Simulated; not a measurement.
# WB2O4Bi2IEr, PBE: a self-consistent calculation at fixed positions

Program: an electronic-structure code (development build), plane waves with its own PAW datasets. The cell is a stack of two films. It was generated, and needn't be a real material.

## Input

Lengths are in Å, energies in eV and positions fractional. Keys for the starting density, mixing and convergence are left out.

```yaml
crystal:
  lattice:
    - [3.922459, -0.049162, -0.059471]
    - [0.049191, -3.885744, 0.012661]
    - [-0.176449, -0.037543, 11.408547]
  atoms:
    - { symbol: W, position: [0.393628, 0.465868, 0.005735] }
    - { symbol: B, position: [0.493974, 0.00094, 0.1124] }
    - { symbol: B, position: [0.918809, 0.261295, 0.063741] }
    - { symbol: O, position: [0.080386, 0.840041, 0.57701] }
    - { symbol: O, position: [0.568776, 0.331164, 0.584245] }
    - { symbol: O, position: [0.070342, 0.863567, 0.357123] }
    - { symbol: O, position: [0.590162, 0.315931, 0.337433] }
    - { symbol: Bi, position: [0.130699, 0.288653, 0.687075] }
    - { symbol: Bi, position: [0.027402, 0.334464, 0.252879] }
    - { symbol: I, position: [0.610459, 0.842879, 0.873931] }
    - { symbol: Er, position: [0.578869, 0.848684, 0.480772] }
kpoints:
  mp_grid: { grid: [5, 5, 2], shift: [0.0, 0.5, 0.5] }
magnetization:
  spin_polarized: false
scf:
  occupations: { method: fermi_dirac, width: 0.0256 }
  lower_state_search: "off"
hamiltonian:
  pseudopotentials: { kind: paw }
  xc: pbe
basis:
  ecutwfc: 420
```

## Result

- Free energy: -57351.7711 eV per cell, -5213.7974 eV per atom (its zero depends on the PAW datasets)
- Energy extrapolated to zero smearing: -57351.7340 eV per cell
- Valence electrons: 113
- k-points at the start of the run: 25
- Spin: not polarised

Electrons near each atom are the smooth valence density's integral over a sphere (radii in Å: W 1.40, B 1.15, O 0.95, Bi 1.40, I 1.40, Er 1.40). The spheres may overlap, only waves up to 11 Å⁻¹ are summed, and the values aren't ionic charges.

| Atom | Electrons |
|---|---|
| W 1 | 12.87 |
| B 2 | 2.59 |
| B 3 | 2.88 |
| O 4 | 5.69 |
| O 5 | 5.70 |
| O 6 | 5.63 |
| O 7 | 5.69 |
| Bi 8 | 12.78 |
| Bi 9 | 13.01 |
| I 10 | 15.42 |
| Er 11 | 20.12 |

Long-wave Fourier components of the smooth valence density, as its integral over the cell times exp(-iG·r), in electrons:

| h k l | d, Å | Re | Im |
|---|---|---|---|
| 0 0 1 | 11.404 | -14.3 | 0.51 |
| 0 0 2 | 5.702 | 13.4 | 6.75 |
| 1 0 0 | 3.920 | -15.2 | 2.14 |
| 0 1 0 | 3.885 | 3.15 | 0.99 |
| 0 0 3 | 3.801 | 3.31 | 11.5 |
| 1 0 -1 | 3.743 | -3.37 | 3.15 |
| 0 1 1 | 3.685 | -19.3 | -1.67 |
| 1 0 1 | 3.673 | -1.09 | -11.7 |
| 0 1 -1 | 3.669 | -6.29 | -10.8 |
| 1 0 -2 | 3.278 | -16.7 | 20.9 |
| 0 1 2 | 3.221 | -11.4 | 33.3 |
| 0 1 -2 | 3.200 | 25.5 | 13.6 |
| 1 0 2 | 3.185 | -42.5 | -5.92 |
| 0 0 4 | 2.851 | 5.49 | -2.88 |

This state isn't known to be the ground state.
